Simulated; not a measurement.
# RhCe2In8, PBE: a self-consistent calculation at fixed positions

Program: an electronic-structure code (development build), plane waves with its own PAW datasets. The cell matches entry 4000239 of the Crystallography Open Database, at 1.029 times its volume per atom.

## Input

Lengths are in Å, energies in eV and positions fractional. Keys for the starting density, mixing and convergence are left out.

```yaml
crystal:
  lattice:
    - [4.71155114, 0.0, 0.0]
    - [0.0, 4.71155114, 0.0]
    - [0.0, 0.0, 12.36390974]
  atoms:
    - { symbol: Rh, position: [0.0, 0.0, 0.0] }
    - { symbol: Ce, position: [0.0, 0.0, 0.30704] }
    - { symbol: Ce, position: [0.0, 0.0, 0.69296] }
    - { symbol: In, position: [0.5, 0.0, 0.5] }
    - { symbol: In, position: [0.0, 0.5, 0.5] }
    - { symbol: In, position: [0.5, 0.0, 0.11944] }
    - { symbol: In, position: [0.0, 0.5, 0.11944] }
    - { symbol: In, position: [0.5, 0.0, 0.88056] }
    - { symbol: In, position: [0.0, 0.5, 0.88056] }
    - { symbol: In, position: [0.5, 0.5, 0.30563] }
    - { symbol: In, position: [0.5, 0.5, 0.69437] }
kpoints:
  mp_grid: { grid: [4, 4, 2], shift: [0.0, 0.0, 0.5] }
magnetization:
  spin_polarized: true
scf:
  occupations: { method: fermi_dirac }
hamiltonian:
  pseudopotentials: { kind: paw }
  xc: pbe
basis:
  ecutwfc: 420
```

## Result

- Free energy: -64341.7909 eV per cell, -5849.2537 eV per atom (its zero depends on the PAW datasets)
- Energy extrapolated to zero smearing: -64341.5605 eV per cell
- Valence electrons: 145
- k-points at the start of the run: 6
- Spin: collinear
- Total spin moment of the cell: about 1.8 μB

Electrons near each atom are the smooth valence density's integral over a sphere (radii in Å: Rh 1.40, Ce 1.40, In 1.40). The spheres may overlap, only waves up to 11 Å⁻¹ are summed, and the values aren't ionic charges. The spin moments are the program's own, from other spheres that don't overlap.

| Atom | Electrons | Spin moment, μB |
|---|---|---|
| Rh 1 | 16.27 | -0.01 |
| Ce 2 | 9.36 | 0.75 |
| Ce 3 | 9.36 | 0.75 |
| In 4 | 11.45 | 0.02 |
| In 5 | 11.45 | 0.02 |
| In 6 | 11.50 | 0.00 |
| In 7 | 11.50 | 0.00 |
| In 8 | 11.50 | 0.00 |
| In 9 | 11.50 | 0.00 |
| In 10 | 11.46 | 0.01 |
| In 11 | 11.46 | 0.01 |

Long-wave Fourier components of the smooth valence density, as its integral over the cell times exp(-iG·r), in electrons:

| h k l | d, Å | Re | Im |
|---|---|---|---|
| 0 0 1 | 12.364 | 11.6 | 0.00 |
| 0 0 2 | 6.182 | 9.44 | 0.00 |
| 0 1 0 | 4.712 | 9.51 | 0.00 |
| 1 0 0 | 4.712 | 9.51 | 0.00 |
| 0 1 1 | 4.403 | 15.2 | 0.00 |
| 0 1 -1 | 4.403 | 15.2 | 0.00 |
| 1 0 1 | 4.403 | 15.2 | 0.00 |
| 1 0 -1 | 4.403 | 15.2 | 0.00 |
| 0 0 3 | 4.121 | -0.85 | 0.00 |
| 0 1 2 | 3.747 | 16.9 | 0.00 |
| 0 1 -2 | 3.747 | 16.9 | 0.00 |
| 1 0 2 | 3.747 | 16.9 | 0.00 |
| 1 0 -2 | 3.747 | 16.9 | 0.00 |
| 1 1 0 | 3.332 | -10.7 | 0.00 |

This state isn't known to be the ground state. An open f shell has many self-consistent states, and a run often ends in a higher one.
